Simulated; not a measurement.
# C4NH7, PBEsol: a self-consistent calculation at fixed positions

Program: an electronic-structure code (development build), plane waves with its own PAW datasets. The system is an isolated atom, molecule or cluster in a periodic box.

## Input

Lengths are in Å, energies in eV and positions fractional. Keys for the starting density, mixing and convergence are left out.

```yaml
crystal:
  lattice:
    - [14.472769, 0.0, 0.0]
    - [0.0, 14.562026, 0.0]
    - [0.0, 0.0, 15.325771]
  atoms:
    - { symbol: C, position: [0.468694068, 0.509934436, 0.58111231] }
    - { symbol: C, position: [0.453349851, 0.534030024, 0.48247413] }
    - { symbol: C, position: [0.541845428, 0.500221653, 0.436238362] }
    - { symbol: "N", position: [0.599444596, 0.458284974, 0.494177281] }
    - { symbol: C, position: [0.563246711, 0.469683621, 0.589603131] }
    - { symbol: H, position: [0.406421335, 0.466903746, 0.60086076] }
    - { symbol: H, position: [0.462677733, 0.578471267, 0.61414516] }
    - { symbol: H, position: [0.396108092, 0.500424114, 0.451462167] }
    - { symbol: H, position: [0.448974914, 0.606319827, 0.471742776] }
    - { symbol: H, position: [0.560532931, 0.508539869, 0.374061495] }
    - { symbol: H, position: [0.550954867, 0.393680173, 0.609660969] }
    - { symbol: H, position: [0.603891908, 0.506334351, 0.625938505] }
kpoints:
  mp_grid: { grid: [1, 1, 1], shift: [0.0, 0.0, 0.0] }
magnetization:
  spin_polarized: false
scf:
  occupations: { method: fixed }
  lower_state_search: "off"
hamiltonian:
  pseudopotentials: { kind: paw }
  xc: pbesol
basis:
  ecutwfc: 420
```

## Result

- Free energy: -1473.9094 eV per cell, -122.8258 eV per atom (its zero depends on the PAW datasets)
- Valence electrons: 28
- k-points at the start of the run: 1
- Spin: not polarised

Electrons near each atom are the smooth valence density's integral over a sphere (radii in Å: C 1.06, N 1.02, H 0.66). The spheres may overlap, only waves up to 11 Å⁻¹ are summed, and the values aren't ionic charges.

| Atom | Electrons |
|---|---|
| C 1 | 4.58 |
| C 2 | 4.63 |
| C 3 | 4.63 |
| N 4 | 5.11 |
| C 5 | 4.67 |
| H 6 | 0.82 |
| H 7 | 0.84 |
| H 8 | 0.89 |
| H 9 | 0.90 |
| H 10 | 0.98 |
| H 11 | 0.79 |
| H 12 | 1.04 |

Long-wave Fourier components of the smooth valence density, as its integral over the cell times exp(-iG·r), in electrons:

| h k l | d, Å | Re | Im |
|---|---|---|---|
| 0 0 1 | 15.326 | -24.8 | 3.23 |
| 0 1 0 | 14.562 | -26.5 | -0.68 |
| 1 0 0 | 14.473 | -25.0 | 3.24 |
| 0 1 1 | 10.557 | 24.1 | -2.41 |
| 0 1 -1 | 10.557 | 22.9 | 3.52 |
| 1 0 1 | 10.522 | 21.9 | -5.75 |
| 1 0 -1 | 10.522 | 22.2 | 0.08 |
| 1 1 0 | 10.265 | 25.3 | -2.72 |
| 1 -1 0 | 10.265 | 21.9 | -3.46 |
| 1 1 1 | 8.529 | -22.9 | 5.31 |
| 1 1 -1 | 8.529 | -22.0 | -0.44 |
| 1 -1 1 | 8.529 | -18.6 | 5.46 |
| 1 -1 -1 | 8.529 | -19.9 | 0.50 |
| 0 0 2 | 7.663 | 16.7 | -4.48 |

This state isn't known to be the ground state.
